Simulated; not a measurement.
# PrNi2As2, BLYP: a self-consistent calculation at fixed positions

Program: an electronic-structure code (development build), plane waves with its own PAW datasets. The cell is a known structure type with other elements put in, at an estimated volume. It was generated, and needn't be a real material.

## Input

Lengths are in Å, energies in eV and positions fractional. Keys for the starting density, mixing and convergence are left out.

```yaml
crystal:
  lattice:
    - [0.0, 3.900758, 0.0]
    - [3.900758, 0.0, 0.0]
    - [1.950379, 1.950379, -5.714625]
  atoms:
    - { symbol: Pr, position: [0.0, 0.0, 0.0] }
    - { symbol: Ni, position: [0.75, 0.25, 0.5] }
    - { symbol: Ni, position: [0.25, 0.75, 0.5] }
    - { symbol: As, position: [0.36109, 0.36109, 0.27782] }
    - { symbol: As, position: [0.63891, 0.63891, 0.72218] }
kpoints:
  mp_grid: { grid: [5, 5, 3], shift: [0.5, 0.5, 0.5] }
magnetization:
  spin_polarized: false
scf:
  occupations: { method: fermi_dirac }
  lower_state_search: "off"
hamiltonian:
  pseudopotentials: { kind: paw }
  xc: blyp
basis:
  ecutwfc: 420
```

## Result

- Free energy: -28386.9991 eV per cell, -5677.3998 eV per atom (its zero depends on the PAW datasets)
- Energy extrapolated to zero smearing: -28386.7508 eV per cell
- Valence electrons: 79
- k-points at the start of the run: 24
- Spin: not polarised

Electrons near each atom are the smooth valence density's integral over a sphere (radii in Å: Pr 1.40, Ni 1.38, As 1.40). The spheres may overlap, only waves up to 11 Å⁻¹ are summed, and the values aren't ionic charges.

| Atom | Electrons |
|---|---|
| Pr 1 | 10.40 |
| Ni 2 | 17.98 |
| Ni 3 | 17.98 |
| As 4 | 14.43 |
| As 5 | 14.43 |

Long-wave Fourier components of the smooth valence density, as its integral over the cell times exp(-iG·r), in electrons:

| h k l | d, Å | Re | Im |
|---|---|---|---|
| 0 0 1 | 5.715 | -27.7 | 0.00 |
| 0 1 0 | 3.692 | -7.42 | 0.00 |
| 1 0 0 | 3.692 | -7.42 | 0.00 |
| 0 1 1 | 3.692 | -7.42 | 0.00 |
| 1 0 1 | 3.692 | -7.42 | 0.00 |
| 0 0 2 | 2.857 | 13.4 | 0.00 |
| 1 1 1 | 2.758 | -2.24 | 0.00 |
| 1 -1 0 | 2.758 | -2.24 | 0.00 |
| 0 1 2 | 2.725 | 21.2 | 0.00 |
| 0 1 -1 | 2.725 | 21.2 | 0.00 |
| 1 0 2 | 2.725 | 21.2 | 0.00 |
| 1 0 -1 | 2.725 | 21.2 | 0.00 |
| 1 1 0 | 2.484 | 25.7 | 0.00 |
| 1 -1 1 | 2.484 | 25.7 | 0.00 |

This state isn't known to be the ground state.
